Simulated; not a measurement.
# V4Si4Ce4, r2SCAN +U: a self-consistent calculation at fixed positions

Program: an electronic-structure code (development build), plane waves with its own PAW datasets. The cell is a known structure type with other elements put in, at an estimated volume. It was generated, and needn't be a real material.

## Input

Lengths are in Å, energies in eV and positions fractional. Keys for the starting density, mixing and convergence are left out.

```yaml
crystal:
  lattice:
    - [4.21724957, 0.0, 0.0]
    - [-4.21724957, 7.30449556, 0.0]
    - [0.0, 0.0, 7.95074512]
  atoms:
    - { symbol: V, position: [0.3333, 0.33335, 0.75], spin: 2.0 }
    - { symbol: V, position: [0.3333, 0.83335, 0.75], spin: 2.0 }
    - { symbol: V, position: [0.6666, 0.16665, 0.25], spin: 2.0 }
    - { symbol: V, position: [0.6666, 0.66665, 0.25], spin: 2.0 }
    - { symbol: Si, position: [0.3333, 0.33335, 0.25], spin: 0.0 }
    - { symbol: Si, position: [0.3333, 0.83335, 0.25], spin: 0.0 }
    - { symbol: Si, position: [0.6666, 0.16665, 0.75], spin: 0.0 }
    - { symbol: Si, position: [0.6666, 0.66665, 0.75], spin: 0.0 }
    - { symbol: Ce, position: [0.0, 0.0, 0.0], spin: 1.0 }
    - { symbol: Ce, position: [0.0, 0.5, 0.0], spin: 1.0 }
    - { symbol: Ce, position: [0.0, 0.0, 0.5], spin: 1.0 }
    - { symbol: Ce, position: [0.0, 0.5, 0.5], spin: 1.0 }
kpoints:
  mp_grid: { grid: [5, 3, 3], shift: [0.0, 0.5, 0.5] }
magnetization:
  spin_polarized: true
scf:
  occupations: { method: fermi_dirac }
hamiltonian:
  pseudopotentials: { kind: paw }
  xc: r2scan
  hubbard:
    projectors: all-electron-ortho-atomic
    sites:
      - { species: Ce, l: f, u_eff: 3.47 }
      - { species: V, l: d, u_eff: 3.84 }
basis:
  ecutwfc: 500
```

## Result

- Free energy: -40574.6266 eV per cell, -3381.2189 eV per atom (its zero depends on the PAW datasets)
- Energy extrapolated to zero smearing: -40574.5387 eV per cell
- Valence electrons: 116
- k-points at the start of the run: 23 (the crystal's symmetry wasn't imposed)
- Spin: collinear
- Total spin moment of the cell: about 18.6 μB

Electrons near each atom are the smooth valence density's integral over a sphere (radii in Å: V 1.40, Si 1.40, Ce 1.40). The spheres may overlap, only waves up to 11 Å⁻¹ are summed, and the values aren't ionic charges. The spin moments are the program's own, from other spheres that don't overlap.

| Atom | Electrons | Spin moment, μB |
|---|---|---|
| V 1 | 12.36 | 2.69 |
| V 2 | 12.36 | 2.69 |
| V 3 | 12.36 | 2.69 |
| V 4 | 12.36 | 2.69 |
| Si 5 | 3.65 | -0.15 |
| Si 6 | 3.65 | -0.15 |
| Si 7 | 3.65 | -0.15 |
| Si 8 | 3.65 | -0.15 |
| Ce 9 | 9.39 | 1.14 |
| Ce 10 | 9.39 | 1.14 |
| Ce 11 | 9.39 | 1.14 |
| Ce 12 | 9.39 | 1.14 |

Long-wave Fourier components of the smooth valence density, as its integral over the cell times exp(-iG·r), in electrons:

| h k l | d, Å | Re | Im |
|---|---|---|---|
| 0 0 2 | 3.975 | -21.4 | 0.00 |
| 1 -1 1 | 3.726 | 0.03 | 0.00 |
| 1 -1 -1 | 3.726 | -0.03 | 0.00 |
| 0 2 0 | 3.652 | 1.84 | 0.00 |
| 1 0 0 | 3.652 | 1.82 | -0.01 |
| 1 -2 0 | 3.652 | 1.82 | -0.01 |
| 0 2 1 | 3.319 | -26.1 | 0.00 |
| 0 2 -1 | 3.319 | 26.1 | 0.00 |
| 1 0 1 | 3.319 | 26.1 | 0.01 |
| 1 0 -1 | 3.319 | -26.1 | -0.01 |
| 1 -2 1 | 3.319 | -26.1 | -0.01 |
| 1 -2 -1 | 3.319 | 26.1 | 0.01 |
| 1 1 0 | 2.761 | 0.03 | 0.00 |
| 1 -3 0 | 2.761 | -0.03 | 0.00 |

This state isn't known to be the ground state. An open f shell has many self-consistent states, and a run often ends in a higher one.
